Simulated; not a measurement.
# K4Ge2As4, PBE: a self-consistent calculation at fixed positions

Program: an electronic-structure code (development build), plane waves with its own PAW datasets. The cell is strained, with displaced atoms. It was generated, and needn't be a real material.

## Input

Lengths are in Å, energies in eV and positions fractional. Keys for the starting density, mixing and convergence are left out.

```yaml
crystal:
  lattice:
    - [0.001018, -0.002849, 6.359001]
    - [6.523201, -3.40511, 3.182062]
    - [6.548412, 3.454717, -3.179996]
  atoms:
    - { symbol: K, position: [0.375691, 0.021017, 0.729603] }
    - { symbol: K, position: [0.629029, 0.99992, 0.292403] }
    - { symbol: K, position: [0.143425, 0.642537, 0.046858] }
    - { symbol: K, position: [0.874303, 0.319408, 0.977452] }
    - { symbol: Ge, position: [0.246348, 0.530425, 0.498517] }
    - { symbol: Ge, position: [0.694484, 0.568679, 0.492904] }
    - { symbol: As, position: [0.34054, 0.726423, 0.493053] }
    - { symbol: As, position: [0.609884, 0.249772, 0.54456] }
    - { symbol: As, position: [0.135184, 0.450738, 0.766148] }
    - { symbol: As, position: [0.874437, 0.490859, 0.22814] }
kpoints:
  mp_grid: { grid: [4, 3, 3], shift: [0.0, 0.0, 0.0] }
magnetization:
  spin_polarized: false
scf:
  occupations: { method: gaussian, width: 0.1433 }
  lower_state_search: "off"
hamiltonian:
  pseudopotentials: { kind: paw }
  xc: pbe
basis:
  ecutwfc: 420
```

## Result

- Free energy: -34163.4143 eV per cell, -3416.3414 eV per atom (its zero depends on the PAW datasets)
- Energy extrapolated to zero smearing: -34163.4139 eV per cell
- Valence electrons: 124
- k-points at the start of the run: 19
- Spin: not polarised

Electrons near each atom are the smooth valence density's integral over a sphere (radii in Å: K 1.40, Ge 1.40, As 1.40). The spheres may overlap, only waves up to 11 Å⁻¹ are summed, and the values aren't ionic charges.

| Atom | Electrons |
|---|---|
| K 1 | 7.85 |
| K 2 | 7.85 |
| K 3 | 7.91 |
| K 4 | 7.94 |
| Ge 5 | 13.94 |
| Ge 6 | 13.30 |
| As 7 | 15.06 |
| As 8 | 14.14 |
| As 9 | 14.22 |
| As 10 | 13.91 |

Long-wave Fourier components of the smooth valence density, as its integral over the cell times exp(-iG·r), in electrons:

| h k l | d, Å | Re | Im |
|---|---|---|---|
| 0 1 1 | 6.536 | 23.7 | -7.01 |
| 0 0 1 | 6.091 | -36.7 | 1.69 |
| 0 1 0 | 6.053 | -45.0 | 0.60 |
| 1 1 0 | 5.719 | -5.34 | 2.70 |
| 1 0 -1 | 5.718 | 9.89 | 6.77 |
| 1 1 -1 | 4.665 | -9.22 | -3.77 |
| 1 0 0 | 4.660 | -3.47 | -4.13 |
| 1 0 -2 | 3.806 | -18.6 | -4.38 |
| 1 1 1 | 3.804 | -22.9 | -6.56 |
| 1 2 0 | 3.788 | 11.2 | 8.72 |
| 1 -1 -1 | 3.785 | 6.10 | -3.45 |
| 0 1 2 | 3.690 | -19.5 | 14.2 |
| 0 2 1 | 3.665 | -6.34 | 10.1 |
| 1 2 1 | 3.595 | 0.31 | 0.57 |

This state isn't known to be the ground state.
